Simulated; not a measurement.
# Pt, a composed functional: a self-consistent calculation at fixed positions

Program: an electronic-structure code (development build), plane waves with its own PAW datasets. The system is an isolated atom, molecule or cluster in a periodic box.

## Input

Lengths are in Å, energies in eV and positions fractional. Keys for the starting density, mixing and convergence are left out.

```yaml
crystal:
  lattice:
    - [9.629029, 0.0, 0.0]
    - [0.0, 9.030519, 0.0]
    - [0.0, 0.0, 10.990049]
  atoms:
    - { symbol: Pt, position: [0.378982, 0.373015, 0.662041] }
kpoints:
  mp_grid: { grid: [1, 1, 1], shift: [0.0, 0.0, 0.0] }
magnetization:
  spin_polarized: false
scf:
  occupations: { method: fermi_dirac }
  lower_state_search: "off"
hamiltonian:
  pseudopotentials: { kind: paw }
  xc: { exchange: { rpw86: 0.78, rpbe: 0.22 }, correlation: pbe }
basis:
  ecutwfc: 420
```

## Result

- Free energy: -12582.0353 eV per cell, -12582.0353 eV per atom (its zero depends on the PAW datasets)
- Energy extrapolated to zero smearing: -12581.8211 eV per cell
- Valence electrons: 18
- k-points at the start of the run: 1
- Spin: not polarised

Electrons near each atom are the smooth valence density's integral over a sphere (radii in Å: Pt 1.40). The spheres may overlap, only waves up to 11 Å⁻¹ are summed, and the values aren't ionic charges.

| Atom | Electrons |
|---|---|
| Pt 1 | 16.45 |

Long-wave Fourier components of the smooth valence density, as its integral over the cell times exp(-iG·r), in electrons:

| h k l | d, Å | Re | Im |
|---|---|---|---|
| 0 0 1 | 10.990 | -9.05 | 14.7 |
| 1 0 0 | 9.629 | -12.3 | -11.7 |
| 0 1 0 | 9.030 | -11.8 | -12.1 |
| 1 0 1 | 7.242 | 15.8 | -4.16 |
| 1 0 -1 | 7.242 | -3.37 | 16.0 |
| 0 1 1 | 6.977 | 15.8 | -3.54 |
| 0 1 -1 | 6.977 | -3.94 | 15.7 |
| 1 1 0 | 6.587 | 0.20 | 16.0 |
| 1 -1 0 | 6.587 | 16.0 | -0.60 |
| 1 1 1 | 5.650 | -13.2 | -7.91 |
| 1 1 -1 | 5.650 | 13.0 | -8.24 |
| 1 -1 1 | 5.650 | -7.58 | 13.4 |
| 1 -1 -1 | 5.650 | -8.56 | -12.8 |
| 0 0 2 | 5.495 | -6.85 | -13.6 |

This state isn't known to be the ground state.
